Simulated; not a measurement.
# RbRe, revPBE0: a self-consistent calculation at fixed positions

Program: an electronic-structure code (development build), plane waves with its own PAW datasets. The system is an isolated atom, molecule or cluster in a periodic box.

## Input

Lengths are in Å, energies in eV and positions fractional. Keys for the starting density, mixing and convergence are left out.

```yaml
crystal:
  lattice:
    - [14.338069, 0.0, 0.0]
    - [0.0, 14.338069, 0.0]
    - [0.0, 0.0, 14.338069]
  atoms:
    - { symbol: Rb, position: [0.5, 0.5, 0.325639002], spin: 1.0 }
    - { symbol: Re, position: [0.5, 0.5, 0.674360998], spin: 5.0 }
kpoints:
  mp_grid: { grid: [1, 1, 1], shift: [0, 0, 0] }
magnetization:
  spin_polarized: true
scf:
  occupations: { method: fermi_dirac }
hamiltonian:
  pseudopotentials: { kind: paw }
  xc: revpbe0
basis:
  ecutwfc: 420
```

## Result

- Free energy: -14139.7277 eV per cell, -7069.8638 eV per atom (its zero depends on the PAW datasets)
- Valence electrons: 24
- k-points at the start of the run: 1
- Spin: collinear
- Total spin moment of the cell: about 6.0 μB

Electrons near each atom are the smooth valence density's integral over a sphere (radii in Å: Rb 1.40, Re 1.40). The spheres may overlap, only waves up to 11 Å⁻¹ are summed, and the values aren't ionic charges. The spin moments are the program's own, from other spheres that don't overlap.

| Atom | Electrons | Spin moment, μB |
|---|---|---|
| Rb 1 | 7.43 | 0.31 |
| Re 2 | 12.92 | 5.08 |

Long-wave Fourier components of the smooth valence density, as its integral over the cell times exp(-iG·r), in electrons:

| h k l | d, Å | Re | Im |
|---|---|---|---|
| 0 0 1 | 14.338 | -10.6 | 5.43 |
| 0 1 0 | 14.338 | -23.1 | 0.00 |
| 1 0 0 | 14.338 | -23.1 | 0.00 |
| 0 1 1 | 10.139 | 10.2 | -5.36 |
| 0 1 -1 | 10.139 | 10.2 | 5.36 |
| 1 0 1 | 10.139 | 10.2 | -5.36 |
| 1 0 -1 | 10.139 | 10.2 | 5.36 |
| 1 1 0 | 10.139 | 22.2 | 0.00 |
| 1 -1 0 | 10.139 | 22.2 | 0.00 |
| 1 1 1 | 8.278 | -9.84 | 5.27 |
| 1 1 -1 | 8.278 | -9.84 | -5.27 |
| 1 -1 1 | 8.278 | -9.84 | 5.27 |
| 1 -1 -1 | 8.278 | -9.84 | -5.27 |
| 0 0 2 | 7.169 | -11.9 | -4.68 |

This state isn't known to be the ground state.
